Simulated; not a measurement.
# O3FeNi, r2SCAN with spin-orbit coupling: a self-consistent calculation at fixed positions

Program: an electronic-structure code (development build), plane waves with its own PAW datasets. The cell is a known structure type with other elements put in, at an estimated volume, with no exact symmetry. It was generated, and needn't be a real material.

## Input

Lengths are in Å, energies in eV and positions fractional. Keys for the starting density, mixing and convergence are left out.

```yaml
crystal:
  lattice:
    - [4.841352, 0.0, 0.0]
    - [2.315201, 4.732191, 0.0]
    - [-2.346524, 1.118223, 4.027384]
  atoms:
    - { symbol: O, position: [0.3546, 0.2248, 0.9717] }
    - { symbol: Fe, position: [0.2087, 0.9368, 0.852], spin: 4, spin_axis: [-0.48954, 0.23329, 0.8402] }
    - { symbol: O, position: [0.0112, 0.7636, 0.5628] }
    - { symbol: O, position: [0.2734, 0.7679, 0.2073] }
    - { symbol: Ni, position: [0.2214, 0.429, 0.3612], spin: -2, spin_axis: [-0.48954, 0.23329, 0.8402] }
kpoints:
  mp_grid: { grid: [5, 4, 5], shift: [0.5, 0.5, 0.0] }
magnetization:
  noncollinear: true
  spin_orbit: true
scf:
  occupations: { method: fermi_dirac, width: 0.0382 }
hamiltonian:
  pseudopotentials: { kind: paw_fr }
  xc: r2scan
basis:
  ecutwfc: 500
```

## Result

- Free energy: -12026.6560 eV per cell, -2405.3312 eV per atom (its zero depends on the PAW datasets)
- Energy extrapolated to zero smearing: -12026.6540 eV per cell
- Valence electrons: 52
- k-points at the start of the run: 100
- Spin: spinor wavefunctions
- Total spin moment of the cell: about (-1.0, 0.5, 1.7) μB

Electrons near each atom are the smooth valence density's integral over a sphere (radii in Å: O 0.95, Fe 1.40, Ni 1.38). The spheres may overlap, only waves up to 11 Å⁻¹ are summed, and the values aren't ionic charges. The spin moments are the program's own, under a smooth weight round each atom that overlaps its neighbours', so an atom can show some of a neighbour's spin and they needn't add up to the total.

| Atom | Electrons | Spin moment (x, y, z), μB |
|---|---|---|
| O 1 | 5.47 | -0.13, 0.06, 0.23 |
| Fe 2 | 16.29 | -1.51, 0.72, 2.59 |
| O 3 | 5.56 | -0.13, 0.06, 0.22 |
| O 4 | 5.57 | -0.15, 0.07, 0.27 |
| Ni 5 | 16.75 | 0.75, -0.36, -1.29 |

Long-wave Fourier components of the smooth valence density, as its integral over the cell times exp(-iG·r), in electrons:

| h k l | d, Å | Re | Im |
|---|---|---|---|
| 0 1 0 | 4.560 | 0.26 | 3.93 |
| 0 0 1 | 4.027 | -0.24 | -3.35 |
| 1 0 -1 | 3.989 | -2.42 | -5.85 |
| 1 1 0 | 3.988 | 0.24 | 8.40 |
| 1 0 0 | 3.654 | 6.96 | -35.4 |
| 1 1 -1 | 3.536 | -6.92 | -22.8 |
| 0 1 1 | 3.522 | 10.7 | 17.0 |
| 0 1 -1 | 2.683 | 18.0 | -17.1 |
| 1 -1 -1 | 2.654 | -21.3 | -13.9 |
| 1 2 0 | 2.608 | 18.8 | -2.54 |
| 1 1 1 | 2.432 | 16.4 | -6.52 |
| 2 1 -1 | 2.419 | -14.9 | -4.16 |
| 1 0 -2 | 2.397 | -19.6 | 3.58 |
| 1 -1 0 | 2.337 | 0.71 | -4.18 |

A later search on this cell and these settings reached a state 6.0 meV per atom lower, so the state above isn't the ground state.
